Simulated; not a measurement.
# Pr4Se8, PBE: a self-consistent calculation at fixed positions

Program: an electronic-structure code (development build), plane waves with its own PAW datasets. The cell is a known structure type with other elements put in, at an estimated volume. It was generated, and needn't be a real material.

## Input

Lengths are in Å, energies in eV and positions fractional. Keys for the starting density, mixing and convergence are left out.

```yaml
crystal:
  lattice:
    - [10.992294, 0.0, 0.0]
    - [0.0, 4.386931, 0.0]
    - [0.0, 0.0, 7.475616]
  atoms:
    - { symbol: Pr, position: [0.17, 0.25, 0.13] }
    - { symbol: Pr, position: [0.33, 0.75, 0.63] }
    - { symbol: Pr, position: [0.67, 0.25, 0.37] }
    - { symbol: Pr, position: [0.83, 0.75, 0.87] }
    - { symbol: Se, position: [0.392, 0.25, 0.377] }
    - { symbol: Se, position: [0.108, 0.75, 0.877] }
    - { symbol: Se, position: [0.892, 0.25, 0.123] }
    - { symbol: Se, position: [0.608, 0.75, 0.623] }
    - { symbol: Se, position: [0.38, 0.25, 0.883] }
    - { symbol: Se, position: [0.12, 0.75, 0.383] }
    - { symbol: Se, position: [0.88, 0.25, 0.617] }
    - { symbol: Se, position: [0.62, 0.75, 0.117] }
kpoints:
  mp_grid: { grid: [2, 4, 3], shift: [0.5, 0.5, 0.0] }
magnetization:
  spin_polarized: false
scf:
  occupations: { method: fermi_dirac, width: 0.086 }
  lower_state_search: "off"
hamiltonian:
  pseudopotentials: { kind: paw }
  xc: pbe
basis:
  ecutwfc: 420
```

## Result

- Free energy: -71507.1898 eV per cell, -5958.9325 eV per atom (its zero depends on the PAW datasets)
- Energy extrapolated to zero smearing: -71506.6465 eV per cell
- Valence electrons: 180
- k-points at the start of the run: 4
- Spin: not polarised

Electrons near each atom are the smooth valence density's integral over a sphere (radii in Å: Pr 1.40, Se 1.40). The spheres may overlap, only waves up to 11 Å⁻¹ are summed, and the values aren't ionic charges.

| Atom | Electrons |
|---|---|
| Pr 1 | 10.34 |
| Pr 2 | 10.34 |
| Pr 3 | 10.34 |
| Pr 4 | 10.34 |
| Se 5 | 15.00 |
| Se 6 | 15.00 |
| Se 7 | 15.00 |
| Se 8 | 15.00 |
| Se 9 | 14.96 |
| Se 10 | 14.96 |
| Se 11 | 14.96 |
| Se 12 | 14.96 |

Long-wave Fourier components of the smooth valence density, as the integral over the cell of the density times exp(-iG·r), in electrons:

| h k l | d, Å | Re | Im |
|---|---|---|---|
| 1 0 1 | 6.182 | 14.4 | 0.00 |
| 1 0 -1 | 6.182 | 14.4 | 0.00 |
| 2 0 0 | 5.496 | -5.08 | 0.00 |
| 2 0 1 | 4.428 | -20.0 | 0.00 |
| 2 0 -1 | 4.428 | 20.0 | 0.00 |
| 0 1 1 | 3.784 | -22.5 | 0.00 |
| 0 1 -1 | 3.784 | 22.5 | 0.00 |
| 0 0 2 | 3.738 | 4.39 | 0.00 |
| 1 1 1 | 3.578 | -19.4 | 0.00 |
| 1 1 -1 | 3.578 | -19.4 | 0.00 |
| 1 -1 1 | 3.578 | 19.4 | 0.00 |
| 1 -1 -1 | 3.578 | 19.4 | 0.00 |
| 1 0 2 | 3.539 | 39.2 | 0.00 |
| 1 0 -2 | 3.539 | -39.2 | 0.00 |

This state isn't known to be the ground state. Spin polarisation was switched off, and a magnetic state may lie much lower.
